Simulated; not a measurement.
# Ba4Bi4Zn2, PBE: a self-consistent calculation at fixed positions

Program: an electronic-structure code (development build), plane waves with its own PAW datasets. The cell is strained, with displaced atoms. It was generated, and needn't be a real material.

## Input

Lengths are in Å, energies in eV and positions fractional. Keys for the starting density, mixing and convergence are left out.

```yaml
crystal:
  lattice:
    - [0.083769, -0.146319, 7.05645]
    - [7.173858, -3.737747, 3.687993]
    - [7.027525, 3.61464, -3.518718]
  atoms:
    - { symbol: Ba, position: [0.35158, 0.041114, 0.721124] }
    - { symbol: Ba, position: [0.716497, 0.915532, 0.34635] }
    - { symbol: Ba, position: [0.20653, 0.643118, 0.079814] }
    - { symbol: Ba, position: [0.838308, 0.304143, 0.966717] }
    - { symbol: Bi, position: [0.262624, 0.858039, 0.363094] }
    - { symbol: Bi, position: [0.700902, 0.168656, 0.613103] }
    - { symbol: Bi, position: [0.207386, 0.413915, 0.838667] }
    - { symbol: Bi, position: [0.802049, 0.598894, 0.16607] }
    - { symbol: Zn, position: [0.229896, 0.508882, 0.489533] }
    - { symbol: Zn, position: [0.707757, 0.511739, 0.470311] }
kpoints:
  mp_grid: { grid: [4, 3, 3], shift: [0.0, 0.0, 0.5] }
magnetization:
  spin_polarized: false
scf:
  occupations: { method: fermi_dirac }
  lower_state_search: "off"
hamiltonian:
  pseudopotentials: { kind: paw }
  xc: pbe
basis:
  ecutwfc: 420
```

## Result

- Free energy: -80028.8426 eV per cell, -8002.8843 eV per atom (its zero depends on the PAW datasets)
- Energy extrapolated to zero smearing: -80028.8252 eV per cell
- Valence electrons: 124
- k-points at the start of the run: 19
- Spin: not polarised

Electrons near each atom are the smooth valence density's integral over a sphere (radii in Å: Ba 1.40, Bi 1.40, Zn 1.40). The spheres may overlap, only waves up to 11 Å⁻¹ are summed, and the values aren't ionic charges.

| Atom | Electrons |
|---|---|
| Ba 1 | 7.38 |
| Ba 2 | 7.38 |
| Ba 3 | 7.42 |
| Ba 4 | 7.42 |
| Bi 5 | 13.02 |
| Bi 6 | 12.97 |
| Bi 7 | 12.97 |
| Bi 8 | 13.04 |
| Zn 9 | 11.19 |
| Zn 10 | 11.11 |

Long-wave Fourier components of the smooth valence density, as its integral over the cell times exp(-iG·r), in electrons:

| h k l | d, Å | Re | Im |
|---|---|---|---|
| 0 1 1 | 7.098 | 25.9 | 1.16 |
| 0 1 0 | 6.465 | -22.4 | 1.75 |
| 0 0 1 | 6.379 | -18.2 | -5.16 |
| 1 1 0 | 6.374 | -2.15 | 3.23 |
| 1 0 -1 | 6.257 | 4.56 | 1.17 |
| 1 1 -1 | 5.145 | 2.86 | -0.15 |
| 1 0 0 | 4.937 | 0.95 | -0.61 |
| 1 2 0 | 4.224 | 20.1 | -6.20 |
| 1 0 -2 | 4.110 | -20.9 | 4.22 |
| 1 1 1 | 4.062 | -24.4 | -4.95 |
| 1 -1 -1 | 4.044 | 19.3 | 5.78 |
| 0 2 1 | 3.985 | -16.1 | -1.82 |
| 1 2 1 | 3.972 | 0.92 | -2.86 |
| 0 1 2 | 3.925 | -24.3 | -3.51 |

This state isn't known to be the ground state.
